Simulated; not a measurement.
# Os8Se16, a composed functional: a self-consistent calculation at fixed positions

Program: an electronic-structure code (development build), plane waves with its own PAW datasets. The cell is disordered. It was generated, and needn't be a real material.

## Input

Lengths are in Å, energies in eV and positions fractional. Keys for the starting density, mixing and convergence are left out.

```yaml
crystal:
  lattice:
    - [6.396994, 0.8584, 1.302681]
    - [-0.489648, 9.612981, -1.776003]
    - [0.491124, -1.341487, 7.770298]
  atoms:
    - { symbol: Os, position: [0.014816, 0.299055, 0.834737] }
    - { symbol: Os, position: [0.57186, 0.260191, 0.899573] }
    - { symbol: Os, position: [0.574671, 0.588547, 0.181169] }
    - { symbol: Os, position: [0.734195, 0.671508, 0.536633] }
    - { symbol: Os, position: [0.603589, 0.168678, 0.281657] }
    - { symbol: Os, position: [0.252235, 0.977104, 0.212948] }
    - { symbol: Os, position: [0.866609, 0.388729, 0.237917] }
    - { symbol: Os, position: [0.142314, 0.726408, 0.364091] }
    - { symbol: Se, position: [0.059294, 0.016242, 0.585967] }
    - { symbol: Se, position: [0.101523, 0.841125, 0.881362] }
    - { symbol: Se, position: [0.630366, 0.880078, 0.25963] }
    - { symbol: Se, position: [0.405177, 0.667996, 0.876432] }
    - { symbol: Se, position: [0.229675, 0.471197, 0.06442] }
    - { symbol: Se, position: [0.380895, 0.8522, 0.596176] }
    - { symbol: Se, position: [0.780057, 0.54784, 0.819664] }
    - { symbol: Se, position: [0.256757, 0.08169, 0.894541] }
    - { symbol: Se, position: [0.262416, 0.270673, 0.204474] }
    - { symbol: Se, position: [0.96693, 0.680081, 0.071634] }
    - { symbol: Se, position: [0.392206, 0.392299, 0.70531] }
    - { symbol: Se, position: [0.820761, 0.215726, 0.548422] }
    - { symbol: Se, position: [0.704192, 0.830588, 0.90507] }
    - { symbol: Se, position: [0.860931, 0.071826, 0.9308] }
    - { symbol: Se, position: [0.092198, 0.401685, 0.548266] }
    - { symbol: Se, position: [0.441657, 0.107759, 0.587772] }
kpoints:
  mp_grid: { grid: [3, 2, 3], shift: [0.5, 0.5, 0.5] }
magnetization:
  spin_polarized: false
scf:
  occupations: { method: cold, width: 0.0767 }
  lower_state_search: "off"
hamiltonian:
  pseudopotentials: { kind: paw }
  xc: { exchange: r2scan, correlation: pbesol }
basis:
  ecutwfc: 500
```

## Result

- Free energy: -178991.3459 eV per cell, -7457.9727 eV per atom (its zero depends on the PAW datasets)
- Energy extrapolated to zero smearing: -178991.3456 eV per cell
- Valence electrons: 384
- k-points at the start of the run: 9
- Spin: not polarised

Electrons near each atom are the smooth valence density's integral over a sphere (radii in Å: Os 1.40, Se 1.40). The spheres may overlap, only waves up to 11 Å⁻¹ are summed, and the values aren't ionic charges.

| Atom | Electrons |
|---|---|
| Os 1 | 14.68 |
| Os 2 | 14.61 |
| Os 3 | 14.45 |
| Os 4 | 14.40 |
| Os 5 | 14.54 |
| Os 6 | 14.37 |
| Os 7 | 14.46 |
| Os 8 | 14.51 |
| Se 9 | 15.17 |
| Se 10 | 15.25 |
| Se 11 | 15.05 |
| Se 12 | 15.12 |
| Se 13 | 15.24 |
| Se 14 | 15.18 |
| Se 15 | 15.19 |
| Se 16 | 15.31 |
| Se 17 | 15.20 |
| Se 18 | 15.15 |
| Se 19 | 15.17 |
| Se 20 | 15.06 |
| Se 21 | 15.20 |
| Se 22 | 15.25 |
| Se 23 | 15.14 |
| Se 24 | 15.23 |

Long-wave Fourier components of the smooth valence density, as its integral over the cell times exp(-iG·r), in electrons:

| h k l | d, Å | Re | Im |
|---|---|---|---|
| 0 1 0 | 9.089 | 6.46 | -9.78 |
| 0 0 1 | 7.141 | 28.2 | 20.6 |
| 0 1 -1 | 7.011 | -23.7 | 6.66 |
| 1 0 0 | 6.343 | 2.59 | -12.3 |
| 1 1 0 | 5.572 | -16.8 | -17.6 |
| 1 0 1 | 5.524 | 7.31 | 6.13 |
| 1 -1 1 | 5.113 | 27.0 | 22.8 |
| 1 -1 0 | 4.897 | 0.03 | -9.15 |
| 0 1 1 | 4.818 | -4.90 | 19.2 |
| 0 2 -1 | 4.699 | 5.27 | -8.05 |
| 0 2 0 | 4.544 | -21.9 | -0.26 |
| 1 1 1 | 4.407 | 19.0 | 39.7 |
| 1 1 -1 | 4.379 | -10.1 | -0.49 |
| 1 0 -1 | 4.220 | 2.23 | -5.19 |

This state isn't known to be the ground state.
